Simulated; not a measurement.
# Cd2P2S6, PBE0: a self-consistent calculation at fixed positions

Program: an electronic-structure code (development build), plane waves with its own PAW datasets. The cell is strained, with displaced atoms. It was generated, and needn't be a real material.

## Input

Lengths are in Å, energies in eV and positions fractional. Keys for the starting density, mixing and convergence are left out.

```yaml
crystal:
  lattice:
    - [3.123056, 5.47138, -0.035136]
    - [-3.169525, 5.498209, -0.060001]
    - [-3.128081, 1.784343, 6.400724]
  atoms:
    - { symbol: Cd, position: [0.321743, 0.345659, 0.953519] }
    - { symbol: Cd, position: [0.62151, 0.695113, 0.005727] }
    - { symbol: P, position: [0.074496, 0.862071, 0.188982] }
    - { symbol: P, position: [0.933072, 0.097237, 0.819342] }
    - { symbol: S, position: [0.765069, 0.148301, 0.274186] }
    - { symbol: S, position: [0.109376, 0.496827, 0.288675] }
    - { symbol: S, position: [0.382974, 0.837066, 0.266227] }
    - { symbol: S, position: [0.228145, 0.90542, 0.749006] }
    - { symbol: S, position: [0.899528, 0.492322, 0.708287] }
    - { symbol: S, position: [0.6204, 0.170727, 0.723081] }
kpoints:
  mp_grid: { grid: [2, 2, 2], shift: [0, 0, 0] }
magnetization:
  spin_polarized: false
scf:
  occupations: { method: fermi_dirac, width: 0.0221 }
hamiltonian:
  pseudopotentials: { kind: paw }
  xc: pbe0
basis:
  ecutwfc: 420
```

## Result

The hybrid ran on the mesh above. Its free energy and density were then corrected to a 4×4×3 mesh, by adding the change that a PBE run showed between the two meshes.

- Free energy: -23446.4734 eV per cell, -2344.6473 eV per atom (its zero depends on the PAW datasets)
- Valence electrons: 86
- k-points at the start of the run: 8
- Spin: not polarised

Electrons near each atom are the smooth valence density's integral over a sphere (radii in Å: Cd 1.40, P 1.39, S 1.32). The spheres may overlap, only waves up to 11 Å⁻¹ are summed, and the values aren't ionic charges.

| Atom | Electrons |
|---|---|
| Cd 1 | 18.50 |
| Cd 2 | 18.61 |
| P 3 | 5.39 |
| P 4 | 5.89 |
| S 5 | 5.25 |
| S 6 | 5.40 |
| S 7 | 5.56 |
| S 8 | 5.72 |
| S 9 | 5.28 |
| S 10 | 5.68 |

Long-wave Fourier components of the smooth valence density, as its integral over the cell times exp(-iG·r), in electrons:

| h k l | d, Å | Re | Im |
|---|---|---|---|
| 0 0 1 | 6.428 | 33.6 | 4.36 |
| 1 1 0 | 5.299 | -7.11 | -1.30 |
| 0 1 1 | 5.248 | -1.22 | 2.39 |
| 1 0 0 | 5.231 | -12.0 | -3.78 |
| 0 1 0 | 4.795 | -8.61 | 1.05 |
| 1 0 -1 | 4.741 | -17.4 | -2.48 |
| 1 1 1 | 4.731 | -12.0 | -4.17 |
| 1 1 -1 | 3.653 | -9.58 | 0.67 |
| 1 0 1 | 3.604 | -15.5 | -4.33 |
| 0 1 2 | 3.591 | -7.05 | 0.87 |
| 0 0 2 | 3.214 | 6.76 | 7.25 |
| 0 1 -1 | 3.177 | -17.5 | 3.92 |
| 1 2 1 | 3.173 | 23.2 | 2.31 |
| 2 1 0 | 3.150 | 21.1 | 7.04 |

This state isn't known to be the ground state.
